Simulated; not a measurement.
# H4Mg2, r2SCAN: a self-consistent calculation at fixed positions

Program: an electronic-structure code (development build), plane waves with its own PAW datasets. The cell is disordered. It was generated, and needn't be a real material.

## Input

Lengths are in Å, energies in eV and positions fractional. Keys for the starting density, mixing and convergence are left out.

```yaml
crystal:
  lattice:
    - [3.831113, -0.074538, 0.866508]
    - [0.175938, 3.625604, 0.29263]
    - [-0.612006, -0.387288, 4.827057]
  atoms:
    - { symbol: H, position: [0.987359, 0.951719, 0.642038] }
    - { symbol: H, position: [0.862381, 0.286084, 0.346426] }
    - { symbol: H, position: [0.123542, 0.274024, 0.948302] }
    - { symbol: H, position: [0.547433, 0.935602, 0.715023] }
    - { symbol: Mg, position: [0.818869, 0.790588, 0.083555] }
    - { symbol: Mg, position: [0.329482, 0.444842, 0.526859] }
kpoints:
  mp_grid: { grid: [5, 5, 4], shift: [0.5, 0.0, 0.0] }
magnetization:
  spin_polarized: false
scf:
  occupations: { method: fermi_dirac, width: 0.0743 }
  lower_state_search: "off"
hamiltonian:
  pseudopotentials: { kind: paw }
  xc: r2scan
basis:
  ecutwfc: 500
```

## Result

- Free energy: -3914.1282 eV per cell, -652.3547 eV per atom (its zero depends on the PAW datasets)
- Energy extrapolated to zero smearing: -3914.1201 eV per cell
- Valence electrons: 24
- k-points at the start of the run: 51
- Spin: not polarised

Electrons near each atom are the smooth valence density's integral over a sphere (radii in Å: H 0.66, Mg 1.40). The spheres may overlap, only waves up to 11 Å⁻¹ are summed, and the values aren't ionic charges.

| Atom | Electrons |
|---|---|
| H 1 | 0.55 |
| H 2 | 0.61 |
| H 3 | 0.61 |
| H 4 | 0.59 |
| Mg 5 | 8.68 |
| Mg 6 | 8.73 |

Long-wave Fourier components of the smooth valence density, as its integral over the cell times exp(-iG·r), in electrons:

| h k l | d, Å | Re | Im |
|---|---|---|---|
| 0 0 1 | 4.858 | -1.45 | -1.59 |
| 1 0 0 | 3.906 | 0.73 | 0.54 |
| 0 1 0 | 3.638 | -4.05 | 3.74 |
| 1 0 1 | 3.200 | 10.8 | 8.52 |
| 0 1 -1 | 2.926 | 4.43 | 8.30 |
| 1 0 -1 | 2.908 | 1.15 | 12.9 |
| 0 1 1 | 2.898 | 10.3 | 6.88 |
| 1 1 0 | 2.726 | -4.41 | 10.1 |
| 1 -1 0 | 2.602 | 11.3 | 4.29 |
| 1 1 1 | 2.441 | -5.63 | -0.89 |
| 0 0 2 | 2.429 | 8.91 | -7.45 |
| 1 -1 1 | 2.366 | -0.43 | -6.49 |
| 1 1 -1 | 2.318 | -6.57 | -4.74 |
| 1 -1 -1 | 2.228 | 2.55 | -2.80 |

This state isn't known to be the ground state.
